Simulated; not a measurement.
# Pb4O4H4I4, a composed functional: a self-consistent calculation at fixed positions

Program: an electronic-structure code (development build), plane waves with its own PAW datasets. The cell matches entry 9017629 of the Crystallography Open Database, at 0.987 times its volume per atom.

## Input

Lengths are in Å, energies in eV and positions fractional. Keys for the starting density, mixing and convergence are left out.

```yaml
crystal:
  lattice:
    - [7.79017188, 0.0, 0.0]
    - [0.0, 4.19228014, 0.0]
    - [0.0, 0.0, 10.4265881]
  atoms:
    - { symbol: Pb, position: [0.8194, 0.25, 0.58142] }
    - { symbol: Pb, position: [0.6806, 0.75, 0.08142] }
    - { symbol: Pb, position: [0.3194, 0.25, 0.91858] }
    - { symbol: Pb, position: [0.1806, 0.75, 0.41858] }
    - { symbol: O, position: [0.881, 0.75, 0.473] }
    - { symbol: O, position: [0.619, 0.25, 0.973] }
    - { symbol: O, position: [0.381, 0.75, 0.027] }
    - { symbol: O, position: [0.119, 0.25, 0.527] }
    - { symbol: H, position: [0.76, 0.75, 0.41] }
    - { symbol: H, position: [0.74, 0.25, 0.91] }
    - { symbol: H, position: [0.26, 0.75, 0.09] }
    - { symbol: H, position: [0.24, 0.25, 0.59] }
    - { symbol: I, position: [0.5471, 0.25, 0.3206] }
    - { symbol: I, position: [0.9529, 0.75, 0.8206] }
    - { symbol: I, position: [0.0471, 0.25, 0.1794] }
    - { symbol: I, position: [0.4529, 0.75, 0.6794] }
kpoints:
  mp_grid: { grid: [3, 4, 2], shift: [0.0, 0.5, 0.0] }
magnetization:
  spin_polarized: false
scf:
  occupations: { method: fermi_dirac }
  lower_state_search: "off"
hamiltonian:
  pseudopotentials: { kind: paw }
  xc: { exchange: r2scan, correlation: pbe }
basis:
  ecutwfc: 500
```

## Result

- Free energy: -80129.2950 eV per cell, -5008.0809 eV per atom (its zero depends on the PAW datasets)
- Energy extrapolated to zero smearing: -80129.2950 eV per cell
- Valence electrons: 152
- k-points at the start of the run: 8
- Spin: not polarised

Electrons near each atom are the smooth valence density's integral over a sphere (radii in Å: Pb 1.40, O 0.95, H 0.66, I 1.40). The spheres may overlap, only waves up to 11 Å⁻¹ are summed, and the values aren't ionic charges.

| Atom | Electrons |
|---|---|
| Pb 1 | 11.80 |
| Pb 2 | 11.80 |
| Pb 3 | 11.80 |
| Pb 4 | 11.80 |
| O 5 | 5.71 |
| O 6 | 5.71 |
| O 7 | 5.71 |
| O 8 | 5.71 |
| H 9 | 0.70 |
| H 10 | 0.70 |
| H 11 | 0.70 |
| H 12 | 0.70 |
| I 13 | 15.11 |
| I 14 | 15.11 |
| I 15 | 15.11 |
| I 16 | 15.11 |

Long-wave Fourier components of the smooth valence density, as its integral over the cell times exp(-iG·r), in electrons:

| h k l | d, Å | Re | Im |
|---|---|---|---|
| 1 0 1 | 6.241 | -9.28 | 0.00 |
| 1 0 -1 | 6.241 | -9.28 | 0.00 |
| 0 0 2 | 5.213 | 9.14 | 0.00 |
| 1 0 2 | 4.333 | 11.8 | 0.00 |
| 1 0 -2 | 4.333 | -11.8 | 0.00 |
| 2 0 0 | 3.895 | 15.8 | 0.00 |
| 0 1 1 | 3.890 | -21.4 | 0.00 |
| 0 1 -1 | 3.890 | 21.4 | 0.00 |
| 2 0 1 | 3.649 | -33.4 | 0.00 |
| 2 0 -1 | 3.649 | 33.4 | 0.00 |
| 1 1 1 | 3.480 | -17.5 | 0.00 |
| 1 1 -1 | 3.480 | -17.5 | 0.00 |
| 1 -1 1 | 3.480 | 17.5 | 0.00 |
| 1 -1 -1 | 3.480 | 17.5 | 0.00 |

This state isn't known to be the ground state.
